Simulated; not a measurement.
# LiTl2F6Ga, a composed functional: a self-consistent calculation at fixed positions

Program: an electronic-structure code (development build), plane waves with its own PAW datasets. The cell is a known structure type with other elements put in, then strained and with its atoms displaced. It was generated, and needn't be a real material.

## Input

Lengths are in Å, energies in eV and positions fractional. Keys for the starting density, mixing and convergence are left out.

```yaml
crystal:
  lattice:
    - [2.965354, 4.998753, -0.019066]
    - [-2.994084, 5.01534, 0.064566]
    - [-0.068068, 0.02138, 4.679862]
  atoms:
    - { symbol: Li, position: [0.001086, 0.993818, 0.492403] }
    - { symbol: Tl, position: [0.33315, 0.342172, 0.273839] }
    - { symbol: Tl, position: [0.667062, 0.665634, 0.730345] }
    - { symbol: F, position: [0.133576, 0.141128, 0.759361] }
    - { symbol: F, position: [0.714972, 0.143553, 0.76178] }
    - { symbol: F, position: [0.141707, 0.723563, 0.75386] }
    - { symbol: F, position: [0.277444, 0.863302, 0.238816] }
    - { symbol: F, position: [0.861884, 0.859055, 0.228004] }
    - { symbol: F, position: [0.860939, 0.27822, 0.235282] }
    - { symbol: Ga, position: [0.995315, 0.99943, 0.994846] }
kpoints:
  mp_grid: { grid: [4, 4, 4], shift: [0.0, 0.5, 0.0] }
magnetization:
  spin_polarized: false
scf:
  occupations: { method: fermi_dirac }
  lower_state_search: "off"
hamiltonian:
  pseudopotentials: { kind: paw }
  xc: { exchange: { rpw86: 0.61, pbe: 0.39 }, correlation: lda }
basis:
  ecutwfc: 420
```

## Result

- Free energy: -32162.7819 eV per cell, -3216.2782 eV per atom (its zero depends on the PAW datasets)
- Energy extrapolated to zero smearing: -32162.7819 eV per cell
- Valence electrons: 84
- k-points at the start of the run: 32
- Spin: not polarised

Electrons near each atom are the smooth valence density's integral over a sphere (radii in Å: Li 1.40, Tl 1.40, F 0.96, Ga 1.40). The spheres may overlap, only waves up to 11 Å⁻¹ are summed, and the values aren't ionic charges.

| Atom | Electrons |
|---|---|
| Li 1 | 5.04 |
| Tl 2 | 11.11 |
| Tl 3 | 11.11 |
| F 4 | 6.81 |
| F 5 | 6.81 |
| F 6 | 6.80 |
| F 7 | 6.80 |
| F 8 | 6.83 |
| F 9 | 6.79 |
| Ga 10 | 14.72 |

Long-wave Fourier components of the smooth valence density, as its integral over the cell times exp(-iG·r), in electrons:

| h k l | d, Å | Re | Im |
|---|---|---|---|
| 0 1 0 | 5.132 | 17.1 | 0.20 |
| 1 0 0 | 5.108 | 17.6 | 0.29 |
| 1 1 0 | 5.007 | 18.3 | 0.52 |
| 0 0 1 | 4.678 | 8.67 | 0.34 |
| 0 1 1 | 3.509 | 3.02 | 0.46 |
| 1 0 -1 | 3.485 | 16.9 | 1.13 |
| 1 1 1 | 3.434 | 16.5 | 0.32 |
| 1 0 1 | 3.416 | 2.49 | 1.18 |
| 0 1 -1 | 3.408 | 16.3 | -0.38 |
| 1 1 -1 | 3.403 | 2.11 | 0.10 |
| 1 -1 0 | 2.979 | 16.3 | 0.22 |
| 1 2 0 | 2.919 | 16.2 | -0.37 |
| 2 1 0 | 2.905 | 16.0 | -0.51 |
| 0 2 0 | 2.566 | -8.54 | 0.64 |

This state isn't known to be the ground state.
